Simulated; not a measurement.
# Pd2O2, PBE with spin-orbit coupling: a self-consistent calculation at fixed positions

Program: an electronic-structure code (development build), plane waves with its own PAW datasets. The cell is a crystal's, with a point defect. It was generated, and needn't be a real material.

## Input

Lengths are in Å, energies in eV and positions fractional. Keys for the starting density, mixing and convergence are left out.

```yaml
crystal:
  lattice:
    - [6.088275, 0.003856, 0.04093]
    - [0.001928, 3.058707, -0.003834]
    - [0.035472, -0.006645, 5.149537]
  atoms:
    - { symbol: Pd, position: [0.995491, 0.962141, 0.987677], spin: 1, spin_axis: [0.00689, -0.00129, 0.99998] }
    - { symbol: O, position: [0.515702, 0.036145, 0.998206] }
    - { symbol: Pd, position: [0.249131, 0.499549, 0.490549], spin: -1, spin_axis: [0.00689, -0.00129, 0.99998] }
    - { symbol: O, position: [0.750733, 0.505463, 0.507234] }
kpoints:
  mp_grid: { grid: [3, 6, 4], shift: [0.5, 0.0, 0.5] }
magnetization:
  noncollinear: true
  spin_orbit: true
scf:
  occupations: { method: fermi_dirac }
hamiltonian:
  pseudopotentials: { kind: paw_fr }
  xc: pbe
basis:
  ecutwfc: 420
```

## Result

- Free energy: -15072.1178 eV per cell, -3768.0295 eV per atom (its zero depends on the PAW datasets)
- Energy extrapolated to zero smearing: -15072.0011 eV per cell
- Valence electrons: 48
- k-points at the start of the run: 72
- Spin: spinor wavefunctions
- Total spin moment of the cell: about (-3.7, 1.7, 0.0) μB

Electrons near each atom are the smooth valence density's integral over a sphere (radii in Å: Pd 1.40, O 0.95). The spheres may overlap, only waves up to 11 Å⁻¹ are summed, and the values aren't ionic charges. The spin moments are the program's own, under a smooth weight round each atom that overlaps its neighbours', so an atom can show some of a neighbour's spin and they needn't add up to the total.

| Atom | Electrons | Spin moment (x, y, z), μB |
|---|---|---|
| Pd 1 | 16.69 | -0.48, 0.23, 0.00 |
| O 2 | 5.09 | -1.28, 0.59, -0.01 |
| Pd 3 | 16.69 | -0.46, 0.22, -0.01 |
| O 4 | 5.09 | -1.27, 0.58, -0.02 |

Long-wave Fourier components of the smooth valence density, as the integral over the cell of the density times exp(-iG·r), in electrons:

| h k l | d, Å | Re | Im |
|---|---|---|---|
| 1 0 0 | 6.088 | 10.5 | -9.36 |
| 0 0 1 | 5.149 | -0.02 | 0.59 |
| 1 0 1 | 3.958 | 7.54 | 10.6 |
| 1 0 -1 | 3.905 | 9.62 | 8.53 |
| 0 1 0 | 3.059 | -0.45 | 1.91 |
| 2 0 0 | 3.044 | -0.11 | -0.41 |
| 1 1 0 | 2.735 | 6.32 | 10.8 |
| 1 -1 0 | 2.732 | 6.60 | 3.99 |
| 2 0 1 | 2.636 | 28.4 | 1.22 |
| 0 1 -1 | 2.633 | 28.2 | 0.20 |
| 0 1 1 | 2.627 | 27.7 | 2.71 |
| 2 0 -1 | 2.605 | 28.1 | -1.36 |
| 0 0 2 | 2.575 | 27.7 | 2.52 |
| 1 -1 1 | 2.422 | 6.58 | -7.71 |

This state isn't known to be the ground state.
